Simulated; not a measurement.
# Tm2SO2, PBE +U with spin-orbit coupling: a self-consistent calculation at fixed positions

Program: an electronic-structure code (development build), plane waves with its own PAW datasets. The cell matches entry 4124661 of the Crystallography Open Database, at 0.979 times its volume per atom.

## Input

Lengths are in Å, energies in eV and positions fractional. Keys for the starting density, mixing and convergence are left out.

```yaml
crystal:
  lattice:
    - [3.720611, 0.0, 0.0]
    - [-1.860305, 3.222146, 0.0]
    - [0.0, 0.0, 6.491955]
  atoms:
    - { symbol: Tm, position: [0.3333, 0.6667, 0.29] }
    - { symbol: Tm, position: [0.6667, 0.3333, 0.71] }
    - { symbol: S, position: [0.0, 0.0, 0.0] }
    - { symbol: O, position: [0.3333, 0.6667, 0.64] }
    - { symbol: O, position: [0.6667, 0.3333, 0.36] }
kpoints:
  mp_grid: { grid: [6, 6, 3], shift: [0.0, 0.0, 0.0] }
magnetization:
  noncollinear: true
  spin_orbit: true
scf:
  occupations: { method: fermi_dirac }
hamiltonian:
  pseudopotentials: { kind: paw_fr }
  xc: pbe
  hubbard:
    projectors: all-electron-ortho-atomic
    sites: [{ species: Tm, l: f, u_eff: 3.29 }]
basis:
  ecutwfc: 420
```

## Result

- Free energy: -27897.2821 eV per cell, -5579.4564 eV per atom (its zero depends on the PAW datasets)
- Energy extrapolated to zero smearing: -27897.2514 eV per cell
- Valence electrons: 64
- k-points at the start of the run: 56 (the crystal's symmetry wasn't imposed)
- Spin: spinor wavefunctions, with every site's spin moment under 0.01 μB

Electrons near each atom are the smooth valence density's integral over a sphere (radii in Å: Tm 1.40, S 1.32, O 0.95). The spheres may overlap, only waves up to 11 Å⁻¹ are summed, and the values aren't ionic charges.

| Atom | Electrons |
|---|---|
| Tm 1 | 20.96 |
| Tm 2 | 20.96 |
| S 3 | 5.40 |
| O 4 | 5.78 |
| O 5 | 5.78 |

Eigenvalues of the Hubbard occupation matrices (spin and orbital together):

- Tm 1 4f: 0.08 0.08 1.00 1.00 1.00 1.00 1.00 1.00 1.00 1.00 1.00 1.00 1.00 1.00
- Tm 2 4f: 0.08 0.08 1.00 1.00 1.00 1.00 1.00 1.00 1.00 1.00 1.00 1.00 1.00 1.00

Long-wave Fourier components of the smooth valence density, as its integral over the cell times exp(-iG·r), in electrons:

| h k l | d, Å | Re | Im |
|---|---|---|---|
| 0 0 1 | 6.492 | -12.4 | 0.00 |
| 0 0 2 | 3.246 | -27.4 | 0.00 |
| 0 1 0 | 3.222 | -18.1 | 0.00 |
| 1 0 0 | 3.222 | -18.1 | 0.00 |
| 1 -1 0 | 3.222 | -18.1 | 0.00 |
| 0 1 1 | 2.886 | 28.9 | 0.00 |
| 0 1 -1 | 2.886 | -10.5 | 0.00 |
| 1 0 1 | 2.886 | -10.5 | 0.00 |
| 1 0 -1 | 2.886 | 28.9 | 0.00 |
| 1 -1 1 | 2.886 | 28.9 | 0.00 |
| 1 -1 -1 | 2.886 | -10.5 | 0.00 |
| 0 1 2 | 2.287 | 8.68 | 0.00 |
| 0 1 -2 | 2.287 | 18.1 | 0.00 |
| 1 0 2 | 2.287 | 18.1 | 0.00 |

A later search on this cell and these settings reached a state 331 meV per atom lower, so the state above isn't the ground state. An open f shell has many self-consistent states, and a run often ends in a higher one.
